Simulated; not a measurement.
# Sn2PrNi2, PBE: a self-consistent calculation at fixed positions

Program: an electronic-structure code (development build), plane waves with its own PAW datasets. The cell is strained, with displaced atoms. It was generated, and needn't be a real material.

## Input

Lengths are in Å, energies in eV and positions fractional. Keys for the starting density, mixing and convergence are left out.

```yaml
crystal:
  lattice:
    - [0.039811, 4.430015, 0.055023]
    - [4.389435, 0.039811, -0.081282]
    - [2.307576, 2.171989, -4.875759]
  atoms:
    - { symbol: Sn, position: [0.373391, 0.371264, 0.258398] }
    - { symbol: Sn, position: [0.601868, 0.613847, 0.766452] }
    - { symbol: Pr, position: [0.984751, 0.026509, 0.012538] }
    - { symbol: Ni, position: [0.775995, 0.258179, 0.49926] }
    - { symbol: Ni, position: [0.212662, 0.759175, 0.519857] }
kpoints:
  mp_grid: { grid: [5, 5, 4], shift: [0.5, 0.0, 0.5] }
magnetization:
  spin_polarized: true
scf:
  occupations: { method: fermi_dirac, width: 0.0183 }
hamiltonian:
  pseudopotentials: { kind: paw }
  xc: pbe
basis:
  ecutwfc: 420
```

## Result

- Free energy: -30663.5294 eV per cell, -6132.7059 eV per atom (its zero depends on the PAW datasets)
- Energy extrapolated to zero smearing: -30663.5268 eV per cell
- Valence electrons: 77
- k-points at the start of the run: 50
- Spin: collinear
- Total spin moment of the cell: about 2.1 μB

Electrons near each atom are the smooth valence density's integral over a sphere (radii in Å: Sn 1.40, Pr 1.40, Ni 1.38). The spheres may overlap, only waves up to 11 Å⁻¹ are summed, and the values aren't ionic charges. The spin moments are the program's own, from other spheres that don't overlap.

| Atom | Electrons | Spin moment, μB |
|---|---|---|
| Sn 1 | 12.75 | 0.00 |
| Sn 2 | 12.74 | 0.00 |
| Pr 3 | 10.45 | 2.08 |
| Ni 4 | 17.74 | -0.06 |
| Ni 5 | 17.75 | -0.06 |

Long-wave Fourier components of the smooth valence density, as its integral over the cell times exp(-iG·r), in electrons:

| h k l | d, Å | Re | Im |
|---|---|---|---|
| 0 0 1 | 4.859 | -22.4 | 1.16 |
| 1 0 0 | 4.070 | -1.27 | -0.21 |
| 0 1 1 | 4.056 | -8.77 | -1.25 |
| 1 0 1 | 3.991 | -9.89 | 0.24 |
| 0 1 0 | 3.942 | -6.73 | -1.97 |
| 1 1 1 | 3.146 | -4.78 | 2.09 |
| 1 -1 0 | 3.088 | -4.71 | -0.41 |
| 1 -1 -1 | 2.660 | 29.8 | 5.36 |
| 0 1 2 | 2.654 | 17.6 | -3.15 |
| 1 1 2 | 2.652 | 29.1 | -4.57 |
| 1 0 -1 | 2.647 | 7.02 | 1.60 |
| 1 1 0 | 2.630 | 30.8 | -0.64 |
| 1 0 2 | 2.583 | 16.2 | -1.21 |
| 0 1 -1 | 2.560 | 15.1 | 0.80 |

This state isn't known to be the ground state. An open f shell has many self-consistent states, and a run often ends in a higher one.
